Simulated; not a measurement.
# TlSr, r2SCAN: a self-consistent calculation at fixed positions

Program: an electronic-structure code (development build), plane waves with its own PAW datasets. The cell is a crystal's, with a point defect. It was generated, and needn't be a real material.

## Input

Lengths are in Å, energies in eV and positions fractional. Keys for the starting density, mixing and convergence are left out.

```yaml
crystal:
  lattice:
    - [3.979116, 0.052606, -0.036022]
    - [0.052606, 3.914819, -0.041029]
    - [-0.036022, -0.041029, 3.96566]
  atoms:
    - { symbol: Tl, position: [0.006371, 0.958378, 0.997044] }
    - { symbol: Sr, position: [0.558323, 0.524008, 0.530873] }
kpoints:
  mp_grid: { grid: [5, 5, 5], shift: [0.0, 0.0, 0.5] }
magnetization:
  spin_polarized: false
scf:
  occupations: { method: fermi_dirac }
  lower_state_search: "off"
hamiltonian:
  pseudopotentials: { kind: paw }
  xc: r2scan
basis:
  ecutwfc: 500
```

## Result

- Free energy: -15014.5162 eV per cell, -7507.2581 eV per atom (its zero depends on the PAW datasets)
- Energy extrapolated to zero smearing: -15014.4999 eV per cell
- Valence electrons: 23
- k-points at the start of the run: 63
- Spin: not polarised

Electrons near each atom are the smooth valence density's integral over a sphere (radii in Å: Tl 1.40, Sr 1.40). The spheres may overlap, only waves up to 11 Å⁻¹ are summed, and the values aren't ionic charges.

| Atom | Electrons |
|---|---|
| Tl 1 | 11.39 |
| Sr 2 | 8.07 |

Long-wave Fourier components of the smooth valence density, as its integral over the cell times exp(-iG·r), in electrons:

| h k l | d, Å | Re | Im |
|---|---|---|---|
| 1 0 0 | 3.978 | 3.28 | 1.82 |
| 0 0 1 | 3.965 | 2.95 | 1.34 |
| 0 1 0 | 3.913 | 2.63 | 3.20 |
| 1 0 -1 | 2.833 | 10.6 | -1.12 |
| 1 1 0 | 2.827 | 10.0 | -0.66 |
| 0 1 -1 | 2.814 | 10.4 | 1.72 |
| 1 0 1 | 2.783 | 9.83 | -2.34 |
| 0 1 1 | 2.757 | 9.87 | 0.34 |
| 1 -1 0 | 2.753 | 9.99 | -2.74 |
| 1 1 -1 | 2.332 | 1.65 | 2.04 |
| 1 1 1 | 2.272 | 2.15 | 3.19 |
| 1 -1 1 | 2.264 | 1.61 | -0.05 |
| 1 -1 -1 | 2.259 | 1.29 | -1.40 |
| 2 0 0 | 1.989 | 5.45 | -1.82 |

This state isn't known to be the ground state.
